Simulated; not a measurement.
# Dy4Au4, r2SCAN: a self-consistent calculation at fixed positions

Program: an electronic-structure code (development build), plane waves with its own PAW datasets. The cell is strained, with displaced atoms. It was generated, and needn't be a real material.

## Input

Lengths are in Å, energies in eV and positions fractional. Keys for the starting density, mixing and convergence are left out.

```yaml
crystal:
  lattice:
    - [6.942151, 3.664063, -0.062531]
    - [0.163757, 7.000612, -0.009961]
    - [-0.028775, -0.004981, 3.527482]
  atoms:
    - { symbol: Dy, position: [0.24899, 0.110905, 0.508836] }
    - { symbol: Dy, position: [0.228693, 0.624499, 0.522306] }
    - { symbol: Dy, position: [0.747439, 0.35913, 0.481875] }
    - { symbol: Dy, position: [0.73956, 0.863427, 0.53365] }
    - { symbol: Au, position: [0.996114, 0.008059, 0.990756] }
    - { symbol: Au, position: [0.998662, 0.491974, 0.000545] }
    - { symbol: Au, position: [0.51066, 0.238626, 0.007044] }
    - { symbol: Au, position: [0.49592, 0.761986, 0.986459] }
kpoints:
  mp_grid: { grid: [3, 3, 5], shift: [0.5, 0.0, 0.5] }
magnetization:
  spin_polarized: false
scf:
  occupations: { method: fermi_dirac }
  lower_state_search: standard
hamiltonian:
  pseudopotentials: { kind: paw }
  xc: r2scan
basis:
  ecutwfc: 500
```

## Result

- Free energy: -95114.5349 eV per cell, -11889.3169 eV per atom (its zero depends on the PAW datasets)
- Energy extrapolated to zero smearing: -95113.9252 eV per cell
- Valence electrons: 156
- k-points at the start of the run: 23
- Spin: not polarised

Electrons near each atom are the smooth valence density's integral over a sphere (radii in Å: Dy 1.40, Au 1.40). The spheres may overlap, only waves up to 11 Å⁻¹ are summed, and the values aren't ionic charges.

| Atom | Electrons |
|---|---|
| Dy 1 | 17.97 |
| Dy 2 | 17.92 |
| Dy 3 | 17.95 |
| Dy 4 | 17.97 |
| Au 5 | 18.03 |
| Au 6 | 18.02 |
| Au 7 | 18.01 |
| Au 8 | 18.03 |

Long-wave Fourier components of the smooth valence density, as its integral over the cell times exp(-iG·r), in electrons:

| h k l | d, Å | Re | Im |
|---|---|---|---|
| 1 0 0 | 6.854 | 1.08 | 1.40 |
| 1 1 0 | 6.353 | -1.73 | -1.28 |
| 0 1 0 | 6.115 | 3.85 | -0.91 |
| 2 1 0 | 3.911 | 1.76 | 0.51 |
| 1 -1 0 | 3.745 | -6.22 | 0.27 |
| 0 0 1 | 3.527 | -2.19 | 5.39 |
| 1 2 0 | 3.497 | -2.00 | -10.7 |
| 2 0 0 | 3.427 | -2.34 | -6.32 |
| 2 2 0 | 3.176 | 0.52 | 2.04 |
| 1 0 -1 | 3.157 | -2.04 | 0.78 |
| 1 0 1 | 3.115 | 0.62 | 1.29 |
| 1 1 -1 | 3.096 | 1.68 | 1.12 |
| 1 1 1 | 3.071 | -1.99 | -2.83 |
| 0 1 1 | 3.062 | -4.71 | 1.14 |

This state isn't known to be the ground state.
